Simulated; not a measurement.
# MgPbF12VHf, a composed functional: a self-consistent calculation at fixed positions

Program: an electronic-structure code (development build), plane waves with its own PAW datasets. The cell is a stack of two films. It was generated, and needn't be a real material.

## Input

Lengths are in Å, energies in eV and positions fractional. Keys for the starting density, mixing and convergence are left out.

```yaml
crystal:
  lattice:
    - [5.670805, 0.020287, 0.040307]
    - [2.66924, -4.790332, 0.013752]
    - [0.069245, 0.010803, 9.700869]
  atoms:
    - { symbol: Mg, position: [0.807034, 0.16494, 0.128749] }
    - { symbol: Pb, position: [0.166648, 0.459083, 0.359779] }
    - { symbol: F, position: [0.499676, 0.176483, 0.225995] }
    - { symbol: F, position: [0.588614, 0.572796, 0.095451] }
    - { symbol: F, position: [0.426841, 0.638746, 0.403752] }
    - { symbol: F, position: [0.154148, 0.121741, 0.03942] }
    - { symbol: F, position: [0.05993, 0.705347, 0.169353] }
    - { symbol: F, position: [0.973638, 0.222804, 0.290982] }
    - { symbol: F, position: [0.497709, 0.841025, 0.616074] }
    - { symbol: F, position: [0.188641, 0.474995, 0.863493] }
    - { symbol: F, position: [0.6889, 0.463161, 0.874108] }
    - { symbol: F, position: [0.037576, 0.777936, 0.639767] }
    - { symbol: F, position: [0.179571, 0.963039, 0.885512] }
    - { symbol: F, position: [0.517492, 0.298482, 0.63412] }
    - { symbol: V, position: [0.677421, 0.970913, 0.490138] }
    - { symbol: Hf, position: [0.350451, 0.676852, 0.756723] }
kpoints:
  mp_grid: { grid: [4, 4, 2], shift: [0.0, 0.5, 0.0] }
magnetization:
  spin_polarized: false
scf:
  occupations: { method: methfessel_paxton, width: 0.2202 }
  lower_state_search: "off"
hamiltonian:
  pseudopotentials: { kind: paw }
  xc: { exchange: r2scan, correlation: pbe }
basis:
  ecutwfc: 500
```

## Result

- Free energy: -42212.6317 eV per cell, -2638.2895 eV per atom (its zero depends on the PAW datasets)
- Energy extrapolated to zero smearing: -42212.6062 eV per cell
- Valence electrons: 147
- k-points at the start of the run: 16
- Spin: not polarised

Electrons near each atom are the smooth valence density's integral over a sphere (radii in Å: Mg 1.40, Pb 1.40, F 0.96, V 1.40, Hf 1.40). The spheres may overlap, only waves up to 11 Å⁻¹ are summed, and the values aren't ionic charges.

| Atom | Electrons |
|---|---|
| Mg 1 | 9.42 |
| Pb 2 | 11.93 |
| F 3 | 6.74 |
| F 4 | 6.60 |
| F 5 | 6.70 |
| F 6 | 6.56 |
| F 7 | 6.70 |
| F 8 | 6.76 |
| F 9 | 6.81 |
| F 10 | 6.73 |
| F 11 | 6.70 |
| F 12 | 6.79 |
| F 13 | 6.78 |
| F 14 | 6.74 |
| V 15 | 11.61 |
| Hf 16 | 24.50 |

Long-wave Fourier components of the smooth valence density, as its integral over the cell times exp(-iG·r), in electrons:

| h k l | d, Å | Re | Im |
|---|---|---|---|
| 0 0 1 | 9.700 | -2.76 | 7.66 |
| 1 0 0 | 4.963 | -14.7 | -22.4 |
| 0 0 2 | 4.850 | -19.9 | -2.07 |
| 1 1 0 | 4.800 | 30.0 | 6.74 |
| 0 1 0 | 4.800 | -12.6 | 13.4 |
| 1 0 1 | 4.443 | 32.3 | -23.3 |
| 1 0 -1 | 4.394 | -5.26 | 15.9 |
| 1 1 1 | 4.321 | 22.3 | -2.00 |
| 0 1 -1 | 4.306 | 26.2 | -4.08 |
| 0 1 1 | 4.298 | -35.7 | -17.4 |
| 1 1 -1 | 4.284 | 8.26 | -41.4 |
| 1 0 2 | 3.493 | 21.7 | 27.2 |
| 1 0 -2 | 3.446 | -17.6 | 13.5 |
| 1 1 2 | 3.430 | -11.6 | -11.1 |

This state isn't known to be the ground state.
